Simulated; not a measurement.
# Sr3Ru2O7, r2SCAN: a self-consistent calculation at fixed positions

Program: an electronic-structure code (development build), plane waves with its own PAW datasets. The cell is strained, with displaced atoms. It was generated, and needn't be a real material.

## Input

Lengths are in Å, energies in eV and positions fractional. Keys for the starting density, mixing and convergence are left out.

```yaml
crystal:
  lattice:
    - [-0.035473, 4.024776, -0.047613]
    - [4.003848, -0.035473, -0.016746]
    - [2.028421, 2.120418, -10.742028]
  atoms:
    - { symbol: Sr, position: [0.490653, 0.51595, 0.005448] }
    - { symbol: Sr, position: [0.317375, 0.333545, 0.374037] }
    - { symbol: Sr, position: [0.674178, 0.681839, 0.629733] }
    - { symbol: Ru, position: [0.080884, 0.094767, 0.793595] }
    - { symbol: Ru, position: [0.890345, 0.93133, 0.192609] }
    - { symbol: O, position: [0.000254, 0.018777, 0.998306] }
    - { symbol: O, position: [0.194662, 0.174599, 0.610528] }
    - { symbol: O, position: [0.814891, 0.785798, 0.394725] }
    - { symbol: O, position: [0.61263, 0.11168, 0.811519] }
    - { symbol: O, position: [0.084817, 0.556986, 0.802777] }
    - { symbol: O, position: [0.419137, 0.89151, 0.190588] }
    - { symbol: O, position: [0.895921, 0.421969, 0.192637] }
kpoints:
  mp_grid: { grid: [5, 5, 2], shift: [0.5, 0.0, 0.0] }
magnetization:
  spin_polarized: false
scf:
  occupations: { method: gaussian, width: 0.0296 }
  lower_state_search: "off"
hamiltonian:
  pseudopotentials: { kind: paw }
  xc: r2scan
basis:
  ecutwfc: 500
```

## Result

- Free energy: -26433.2476 eV per cell, -2202.7706 eV per atom (its zero depends on the PAW datasets)
- Energy extrapolated to zero smearing: -26433.2443 eV per cell
- Valence electrons: 104
- k-points at the start of the run: 26
- Spin: not polarised

Electrons near each atom are the smooth valence density's integral over a sphere (radii in Å: Sr 1.40, Ru 1.40, O 0.95). The spheres may overlap, only waves up to 11 Å⁻¹ are summed, and the values aren't ionic charges.

| Atom | Electrons |
|---|---|
| Sr 1 | 7.97 |
| Sr 2 | 8.00 |
| Sr 3 | 8.02 |
| Ru 4 | 15.67 |
| Ru 5 | 15.42 |
| O 6 | 5.65 |
| O 7 | 5.67 |
| O 8 | 5.60 |
| O 9 | 5.72 |
| O 10 | 5.72 |
| O 11 | 5.71 |
| O 12 | 5.70 |

Long-wave Fourier components of the smooth valence density, as its integral over the cell times exp(-iG·r), in electrons:

| h k l | d, Å | Re | Im |
|---|---|---|---|
| 0 0 1 | 10.707 | 11.0 | 0.47 |
| 0 0 2 | 5.354 | -23.0 | -2.39 |
| 1 0 1 | 3.971 | 15.9 | 3.62 |
| 0 1 1 | 3.941 | 17.5 | -0.56 |
| 1 0 0 | 3.937 | 16.7 | 2.47 |
| 0 1 0 | 3.929 | 15.7 | -1.59 |
| 0 0 3 | 3.569 | -11.6 | -3.46 |
| 1 0 2 | 3.541 | -6.49 | -1.02 |
| 0 1 2 | 3.505 | -4.59 | -0.64 |
| 0 1 -1 | 3.479 | -4.86 | -1.30 |
| 1 0 -1 | 3.470 | -4.86 | -0.66 |
| 1 0 3 | 2.968 | -17.9 | -6.41 |
| 0 1 3 | 2.937 | -17.7 | 2.24 |
| 0 1 -2 | 2.912 | -17.4 | 4.49 |

This state isn't known to be the ground state.
